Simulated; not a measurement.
# Cu5Gd, r2SCAN +U with spin-orbit coupling: a self-consistent calculation at fixed positions

Program: an electronic-structure code (development build), plane waves with its own PAW datasets. The cell matches entry 2311047 of the Crystallography Open Database, at 1.000 times its volume per atom.

## Input

Lengths are in Å, energies in eV and positions fractional. Keys for the starting density, mixing and convergence are left out.

```yaml
crystal:
  lattice:
    - [5.017347, 0.0, 0.0]
    - [-2.508674, 4.345155, 0.0]
    - [0.0, 0.0, 4.116464]
  atoms:
    - { symbol: Cu, position: [0.3333, 0.6667, 0.0], spin: 1, spin_axis: [0.0, 0.0, 1.0] }
    - { symbol: Cu, position: [0.6666, 0.3333, 0.0], spin: 1, spin_axis: [0.0, 0.0, 1.0] }
    - { symbol: Gd, position: [0.0, 0.0, 0.0], spin: 7, spin_axis: [0.0, 0.0, 1.0] }
    - { symbol: Cu, position: [0.5, 0.0, 0.5], spin: 1, spin_axis: [0.0, 0.0, 1.0] }
    - { symbol: Cu, position: [0.5, 0.5, 0.5], spin: 1, spin_axis: [0.0, 0.0, 1.0] }
    - { symbol: Cu, position: [0.0, 0.5, 0.5], spin: 1, spin_axis: [0.0, 0.0, 1.0] }
kpoints:
  mp_grid: { grid: [4, 4, 5], shift: [0.0, 0.0, 0.0] }
magnetization:
  noncollinear: true
  spin_orbit: true
scf:
  occupations: { method: fermi_dirac }
hamiltonian:
  pseudopotentials: { kind: paw_fr }
  xc: r2scan
  hubbard:
    projectors: all-electron-ortho-atomic
    sites:
      - { species: Cu, l: d, u_eff: 2.82 }
      - { species: Gd, l: f, u_eff: 2.34 }
basis:
  ecutwfc: 500
```

## Result

- Free energy: -42474.5488 eV per cell, -7079.0915 eV per atom (its zero depends on the PAW datasets)
- Energy extrapolated to zero smearing: -42474.4970 eV per cell
- Valence electrons: 113
- k-points at the start of the run: 30
- Spin: spinor wavefunctions
- Total spin moment of the cell: about (0.0, 0.0, 7.9) μB

Electrons near each atom are the smooth valence density's integral over a sphere (radii in Å: Cu 1.40, Gd 1.40). The spheres may overlap, only waves up to 11 Å⁻¹ are summed, and the values aren't ionic charges. The spin moments are the program's own, under a smooth weight round each atom that overlaps its neighbours', so an atom can show some of a neighbour's spin and they needn't add up to the total.

| Atom | Electrons | Spin moment (x, y, z), μB |
|---|---|---|
| Cu 1 | 18.79 | 0.00, 0.00, 0.05 |
| Cu 2 | 18.79 | 0.00, 0.00, 0.05 |
| Gd 3 | 15.68 | 0.00, 0.00, 6.87 |
| Cu 4 | 18.83 | 0.00, 0.00, 0.07 |
| Cu 5 | 18.83 | 0.00, 0.00, 0.07 |
| Cu 6 | 18.83 | 0.00, 0.00, 0.07 |

Eigenvalues of the Hubbard occupation matrices (spin and orbital together):

- Cu 1 3d: 0.97 0.98 0.98 0.98 0.98 0.98 0.98 0.98 0.98 0.98
- Cu 2 3d: 0.97 0.98 0.98 0.98 0.98 0.98 0.98 0.98 0.98 0.98
- Gd 3 4f: 0.00 0.00 0.00 0.00 0.00 0.01 0.01 1.00 1.00 1.00 1.00 1.00 1.00 1.00
- Cu 4 3d: 0.97 0.97 0.98 0.98 0.98 0.98 0.98 0.98 0.99 0.99
- Cu 5 3d: 0.97 0.97 0.98 0.98 0.98 0.98 0.98 0.98 0.99 0.99
- Cu 6 3d: 0.97 0.97 0.98 0.98 0.98 0.98 0.98 0.98 0.99 0.99

Long-wave Fourier components of the smooth valence density, as its integral over the cell times exp(-iG·r), in electrons:

| h k l | d, Å | Re | Im |
|---|---|---|---|
| 0 1 0 | 4.345 | -19.9 | 0.00 |
| 1 0 0 | 4.345 | -19.9 | -0.01 |
| 1 -1 0 | 4.345 | -19.9 | -0.01 |
| 0 0 1 | 4.117 | -3.40 | 0.00 |
| 0 1 1 | 2.988 | 10.3 | 0.00 |
| 0 1 -1 | 2.988 | 10.3 | 0.00 |
| 1 0 1 | 2.988 | 10.3 | 0.00 |
| 1 0 -1 | 2.988 | 10.3 | 0.00 |
| 1 -1 1 | 2.988 | 10.3 | 0.00 |
| 1 -1 -1 | 2.988 | 10.3 | 0.00 |
| 1 1 0 | 2.509 | 22.0 | 0.01 |
| 1 -2 0 | 2.509 | 22.0 | 0.01 |
| 2 -1 0 | 2.509 | 22.0 | 0.02 |
| 0 2 0 | 2.173 | 31.6 | 0.00 |

This state isn't known to be the ground state.
